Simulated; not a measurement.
# BaTiO3, a composed functional: a self-consistent calculation at fixed positions

Program: an electronic-structure code (development build), plane waves with its own PAW datasets. The cell matches entry 9014074 of the Crystallography Open Database, at 0.975 times its volume per atom.

## Input

Lengths are in Å, energies in eV and positions fractional. Keys for the starting density, mixing and convergence are left out.

```yaml
crystal:
  lattice:
    - [3.97090669, 0.0, 0.0]
    - [0.01004552, 3.97089677, 0.0]
    - [0.01004552, 0.01002569, 3.97087694]
  atoms:
    - { symbol: Ba, position: [0.0, 0.0, 0.0], spin: 0.0 }
    - { symbol: Ti, position: [0.487, 0.487, 0.487], spin: 1.0 }
    - { symbol: O, position: [0.5092, 0.5092, 0.0189], spin: 0.0 }
    - { symbol: O, position: [0.0189, 0.5092, 0.5092], spin: 0.0 }
    - { symbol: O, position: [0.5092, 0.0189, 0.5092], spin: 0.0 }
kpoints:
  mp_grid: { grid: [3, 3, 3], shift: [0, 0, 0] }
magnetization:
  spin_polarized: true
scf:
  occupations: { method: fermi_dirac }
hamiltonian:
  pseudopotentials: { kind: paw }
  xc: { preset: r2scan0, exx: 0.16 }
basis:
  ecutwfc: 500
```

## Result

The hybrid ran on the mesh above. Its free energy and density were then corrected to a 5×5×5 mesh, by adding the change that an r2SCAN run showed between the two meshes.

- Free energy: -10182.2554 eV per cell, -2036.4511 eV per atom (its zero depends on the PAW datasets)
- Valence electrons: 40
- k-points at the start of the run: 6
- Spin: collinear, with every site's spin moment under 0.01 μB

Electrons near each atom are the smooth valence density's integral over a sphere (radii in Å: Ba 1.40, Ti 1.40, O 0.95). The spheres may overlap, only waves up to 11 Å⁻¹ are summed, and the values aren't ionic charges.

| Atom | Electrons |
|---|---|
| Ba 1 | 7.44 |
| Ti 2 | 11.97 |
| O 3 | 5.79 |
| O 4 | 5.79 |
| O 5 | 5.79 |

Long-wave Fourier components of the smooth valence density, as its integral over the cell times exp(-iG·r), in electrons:

| h k l | d, Å | Re | Im |
|---|---|---|---|
| 1 0 0 | 3.971 | -8.50 | -0.74 |
| 0 0 1 | 3.971 | -8.50 | -0.74 |
| 0 1 0 | 3.971 | -8.50 | -0.74 |
| 0 1 1 | 2.811 | 5.40 | 2.18 |
| 1 0 1 | 2.811 | 5.40 | 2.18 |
| 1 1 0 | 2.811 | 5.40 | 2.18 |
| 1 0 -1 | 2.804 | 5.37 | 0.00 |
| 0 1 -1 | 2.804 | 5.37 | 0.00 |
| 1 -1 0 | 2.804 | 5.37 | 0.00 |
| 1 1 1 | 2.298 | 6.97 | -3.96 |
| 1 1 -1 | 2.291 | 7.04 | -1.32 |
| 1 -1 1 | 2.291 | 7.04 | -1.32 |
| 1 -1 -1 | 2.291 | 7.04 | 1.32 |
| 2 0 0 | 1.985 | 14.5 | -0.68 |

This state isn't known to be the ground state. A hybrid can settle in a wrong state on a partly filled d or f shell, so these values are doubtful.
